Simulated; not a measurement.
# La6In2, PBE: a self-consistent calculation at fixed positions

Program: an electronic-structure code (development build), plane waves with its own PAW datasets. The cell is strained, with displaced atoms. It was generated, and needn't be a real material.

## Input

Lengths are in Å, energies in eV and positions fractional. Keys for the starting density, mixing and convergence are left out.

```yaml
crystal:
  lattice:
    - [5.150394, -0.023959, -5.104653]
    - [-0.034381, 5.158195, -0.010422]
    - [5.309346, -0.044803, 5.263604]
  atoms:
    - { symbol: La, position: [0.263899, 0.502788, 0.744562] }
    - { symbol: La, position: [0.753709, 0.510868, 0.250921] }
    - { symbol: La, position: [0.008104, 0.996659, 0.499947] }
    - { symbol: La, position: [0.507775, 0.000908, 0.996605] }
    - { symbol: La, position: [0.244356, 0.508785, 0.254769] }
    - { symbol: La, position: [0.757541, 0.513256, 0.74653] }
    - { symbol: In, position: [0.003104, 0.989441, 0.999843] }
    - { symbol: In, position: [0.500787, 0.992283, 0.508261] }
kpoints:
  mp_grid: { grid: [3, 4, 3], shift: [0.0, 0.0, 0.0] }
magnetization:
  spin_polarized: false
scf:
  occupations: { method: fermi_dirac }
  lower_state_search: "off"
hamiltonian:
  pseudopotentials: { kind: paw }
  xc: pbe
basis:
  ecutwfc: 420
```

## Result

- Free energy: -48698.6837 eV per cell, -6087.3355 eV per atom (its zero depends on the PAW datasets)
- Energy extrapolated to zero smearing: -48698.4942 eV per cell
- Valence electrons: 92
- k-points at the start of the run: 19
- Spin: not polarised

Electrons near each atom are the smooth valence density's integral over a sphere (radii in Å: La 1.40, In 1.40). The spheres may overlap, only waves up to 11 Å⁻¹ are summed, and the values aren't ionic charges.

| Atom | Electrons |
|---|---|
| La 1 | 8.24 |
| La 2 | 8.24 |
| La 3 | 8.25 |
| La 4 | 8.24 |
| La 5 | 8.24 |
| La 6 | 8.25 |
| In 7 | 11.42 |
| In 8 | 11.43 |

Long-wave Fourier components of the smooth valence density, as its integral over the cell times exp(-iG·r), in electrons:

| h k l | d, Å | Re | Im |
|---|---|---|---|
| 0 0 1 | 7.476 | -0.84 | 0.82 |
| 1 0 0 | 7.251 | 0.17 | -0.16 |
| 1 0 1 | 5.228 | 6.22 | -0.69 |
| 1 0 -1 | 5.182 | 6.29 | 2.24 |
| 0 1 0 | 5.158 | 6.28 | 3.05 |
| 0 1 -1 | 4.270 | 0.47 | -0.67 |
| 0 1 1 | 4.222 | 0.70 | 0.61 |
| 1 -1 0 | 4.216 | 0.36 | -0.53 |
| 1 1 0 | 4.190 | -0.60 | 0.23 |
| 0 0 2 | 3.738 | 7.12 | -0.89 |
| 1 -1 1 | 3.696 | 7.09 | -0.57 |
| 1 1 -1 | 3.663 | 7.13 | 1.36 |
| 1 -1 -1 | 3.649 | 7.19 | -1.05 |
| 1 1 1 | 3.648 | 7.20 | 0.72 |

This state isn't known to be the ground state.
